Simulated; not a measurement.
# Te4V4Zr4, r2SCAN: a self-consistent calculation at fixed positions

Program: an electronic-structure code (development build), plane waves with its own PAW datasets. The cell is a known structure type with other elements put in, at an estimated volume. It was generated, and needn't be a real material.

## Input

Lengths are in Å, energies in eV and positions fractional. Keys for the starting density, mixing and convergence are left out.

```yaml
crystal:
  lattice:
    - [7.184856, 0.0, 0.0]
    - [0.0, 3.850352, 0.0]
    - [0.0, 0.0, 8.606156]
  atoms:
    - { symbol: Te, position: [0.765, 0.25, 0.613] }
    - { symbol: Te, position: [0.735, 0.75, 0.113] }
    - { symbol: Te, position: [0.265, 0.25, 0.887] }
    - { symbol: Te, position: [0.235, 0.75, 0.387] }
    - { symbol: V, position: [0.126, 0.25, 0.544] }
    - { symbol: V, position: [0.374, 0.75, 0.044] }
    - { symbol: V, position: [0.626, 0.25, 0.956] }
    - { symbol: V, position: [0.874, 0.75, 0.456] }
    - { symbol: Zr, position: [0.035, 0.25, 0.173] }
    - { symbol: Zr, position: [0.465, 0.75, 0.673] }
    - { symbol: Zr, position: [0.535, 0.25, 0.327] }
    - { symbol: Zr, position: [0.965, 0.75, 0.827] }
kpoints:
  mp_grid: { grid: [3, 5, 2], shift: [0.0, 0.0, 0.5] }
magnetization:
  spin_polarized: false
scf:
  occupations: { method: fermi_dirac }
  lower_state_search: "off"
hamiltonian:
  pseudopotentials: { kind: paw }
  xc: r2scan
basis:
  ecutwfc: 500
```

## Result

- Free energy: -56430.7043 eV per cell, -4702.5587 eV per atom (its zero depends on the PAW datasets)
- Energy extrapolated to zero smearing: -56430.5226 eV per cell
- Valence electrons: 164
- k-points at the start of the run: 6
- Spin: not polarised

Electrons near each atom are the smooth valence density's integral over a sphere (radii in Å: Te 1.40, V 1.40, Zr 1.40). The spheres may overlap, only waves up to 11 Å⁻¹ are summed, and the values aren't ionic charges.

| Atom | Electrons |
|---|---|
| Te 1 | 14.50 |
| Te 2 | 14.50 |
| Te 3 | 14.50 |
| Te 4 | 14.50 |
| V 5 | 12.39 |
| V 6 | 12.39 |
| V 7 | 12.39 |
| V 8 | 12.39 |
| Zr 9 | 9.98 |
| Zr 10 | 9.98 |
| Zr 11 | 9.98 |
| Zr 12 | 9.98 |

Long-wave Fourier components of the smooth valence density, as its integral over the cell times exp(-iG·r), in electrons:

| h k l | d, Å | Re | Im |
|---|---|---|---|
| 1 0 1 | 5.515 | -17.0 | 0.00 |
| 1 0 -1 | 5.515 | -17.0 | 0.00 |
| 0 0 2 | 4.303 | 23.8 | 0.00 |
| 1 0 2 | 3.692 | 23.5 | 0.00 |
| 1 0 -2 | 3.692 | -23.5 | 0.00 |
| 2 0 0 | 3.592 | -16.9 | 0.00 |
| 0 1 1 | 3.515 | 13.0 | 0.00 |
| 0 1 -1 | 3.515 | -13.0 | 0.00 |
| 2 0 1 | 3.315 | -5.11 | 0.00 |
| 2 0 -1 | 3.315 | 5.11 | 0.00 |
| 1 1 1 | 3.157 | -8.28 | 0.00 |
| 1 1 -1 | 3.157 | -8.28 | 0.00 |
| 1 -1 1 | 3.157 | 8.28 | 0.00 |
| 1 -1 -1 | 3.157 | 8.28 | 0.00 |

This state isn't known to be the ground state.
